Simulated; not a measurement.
# I4Nb4Se4, r2SCAN: a self-consistent calculation at fixed positions

Program: an electronic-structure code (development build), plane waves with its own PAW datasets. The cell is strained, with displaced atoms. It was generated, and needn't be a real material.

## Input

Lengths are in Å, energies in eV and positions fractional. Keys for the starting density, mixing and convergence are left out.

```yaml
crystal:
  lattice:
    - [0.108347, 5.413774, 5.269493]
    - [5.502174, 0.070368, 5.307472]
    - [5.46386, 5.41344, 0.108682]
  atoms:
    - { symbol: I, position: [0.12818, 0.102118, 0.159375] }
    - { symbol: I, position: [0.64181, 0.186037, 0.09646] }
    - { symbol: I, position: [0.140031, 0.106954, 0.63742] }
    - { symbol: I, position: [0.118903, 0.588951, 0.151358] }
    - { symbol: Nb, position: [0.386237, 0.422776, 0.40198] }
    - { symbol: Nb, position: [0.788776, 0.379723, 0.400661] }
    - { symbol: Nb, position: [0.437483, 0.392518, 0.803994] }
    - { symbol: Nb, position: [0.398242, 0.793918, 0.379499] }
    - { symbol: Se, position: [0.637519, 0.633659, 0.658373] }
    - { symbol: Se, position: [0.081392, 0.612748, 0.687844] }
    - { symbol: Se, position: [0.623151, 0.60022, 0.121007] }
    - { symbol: Se, position: [0.636007, 0.112604, 0.59805] }
kpoints:
  mp_grid: { grid: [3, 3, 3], shift: [0.5, 0.0, 0.5] }
magnetization:
  spin_polarized: false
scf:
  occupations: { method: fermi_dirac, width: 0.0519 }
  lower_state_search: "off"
hamiltonian:
  pseudopotentials: { kind: paw }
  xc: r2scan
basis:
  ecutwfc: 500
```

## Result

- Free energy: -70285.9925 eV per cell, -5857.1660 eV per atom (its zero depends on the PAW datasets)
- Energy extrapolated to zero smearing: -70285.9812 eV per cell
- Valence electrons: 184
- k-points at the start of the run: 14
- Spin: not polarised

Electrons near each atom are the smooth valence density's integral over a sphere (radii in Å: I 1.40, Nb 1.40, Se 1.40). The spheres may overlap, only waves up to 11 Å⁻¹ are summed, and the values aren't ionic charges.

| Atom | Electrons |
|---|---|
| I 1 | 15.23 |
| I 2 | 15.21 |
| I 3 | 15.14 |
| I 4 | 15.21 |
| Nb 5 | 11.68 |
| Nb 6 | 11.63 |
| Nb 7 | 11.37 |
| Nb 8 | 11.33 |
| Se 9 | 15.08 |
| Se 10 | 15.07 |
| Se 11 | 15.60 |
| Se 12 | 15.43 |

Long-wave Fourier components of the smooth valence density, as its integral over the cell times exp(-iG·r), in electrons:

| h k l | d, Å | Re | Im |
|---|---|---|---|
| 1 1 1 | 6.283 | -16.1 | -1.97 |
| 0 1 0 | 6.174 | -27.8 | -13.3 |
| 1 0 0 | 6.116 | -19.7 | -2.84 |
| 0 0 1 | 6.113 | -17.7 | -7.46 |
| 0 1 1 | 5.427 | -4.20 | 1.43 |
| 1 0 1 | 5.378 | 3.66 | 1.18 |
| 1 1 0 | 5.232 | 17.9 | -2.54 |
| 1 1 2 | 3.844 | 3.00 | 12.3 |
| 1 2 1 | 3.819 | 3.82 | -3.99 |
| 1 -1 0 | 3.796 | 3.20 | -8.11 |
| 2 1 1 | 3.775 | 5.66 | 8.33 |
| 0 1 -1 | 3.726 | -0.35 | -1.85 |
| 1 0 -1 | 3.716 | 6.95 | 0.07 |
| 1 2 2 | 3.300 | 5.03 | 9.02 |

This state isn't known to be the ground state.
